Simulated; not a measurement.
# VPd3, r2SCAN: a self-consistent calculation at fixed positions

Program: an electronic-structure code (development build), plane waves with its own PAW datasets. The cell is a known structure type with other elements put in, then strained and with its atoms displaced. It was generated, and needn't be a real material.

## Input

Lengths are in Å, energies in eV and positions fractional. Keys for the starting density, mixing and convergence are left out.

```yaml
crystal:
  lattice:
    - [3.858862, -0.100743, 0.009185]
    - [-0.100743, 3.816873, -0.014327]
    - [0.009185, -0.014327, 3.843091]
  atoms:
    - { symbol: V, position: [0.034067, 0.996694, 0.032985] }
    - { symbol: Pd, position: [0.063697, 0.486584, 0.476703] }
    - { symbol: Pd, position: [0.541596, 0.008677, 0.462123] }
    - { symbol: Pd, position: [0.525256, 0.46951, 0.995946] }
kpoints:
  mp_grid: { grid: [5, 5, 5], shift: [0.5, 0.5, 0.0] }
magnetization:
  spin_polarized: false
scf:
  occupations: { method: methfessel_paxton, width: 0.0135 }
  lower_state_search: "off"
hamiltonian:
  pseudopotentials: { kind: paw }
  xc: r2scan
basis:
  ecutwfc: 500
```

## Result

- Free energy: -23874.5555 eV per cell, -5968.6389 eV per atom (its zero depends on the PAW datasets)
- Energy extrapolated to zero smearing: -23874.5555 eV per cell
- Valence electrons: 67
- k-points at the start of the run: 63
- Spin: not polarised

Electrons near each atom are the smooth valence density's integral over a sphere (radii in Å: V 1.40, Pd 1.40). The spheres may overlap, only waves up to 11 Å⁻¹ are summed, and the values aren't ionic charges.

| Atom | Electrons |
|---|---|
| V 1 | 12.23 |
| Pd 2 | 17.60 |
| Pd 3 | 17.61 |
| Pd 4 | 17.60 |

Long-wave Fourier components of the smooth valence density, as the integral over the cell of the density times exp(-iG·r), in electrons:

| h k l | d, Å | Re | Im |
|---|---|---|---|
| 1 0 0 | 3.855 | -4.72 | -1.68 |
| 0 0 1 | 3.843 | -3.72 | -6.90 |
| 0 1 0 | 3.813 | -3.76 | -4.30 |
| 1 -1 0 | 2.785 | -2.51 | 1.78 |
| 1 0 1 | 2.728 | -3.31 | 0.69 |
| 0 1 -1 | 2.717 | -2.67 | 2.40 |
| 1 0 -1 | 2.716 | -2.61 | 2.36 |
| 0 1 1 | 2.697 | -3.00 | -3.27 |
| 1 1 0 | 2.642 | -2.06 | 5.36 |
| 1 -1 1 | 2.264 | 31.2 | -8.20 |
| 1 -1 -1 | 2.246 | 29.3 | -12.2 |
| 1 1 -1 | 2.179 | 29.1 | -7.95 |
| 1 1 1 | 2.175 | 30.5 | -3.98 |
| 2 0 0 | 1.927 | 22.4 | -12.9 |

This state isn't known to be the ground state.
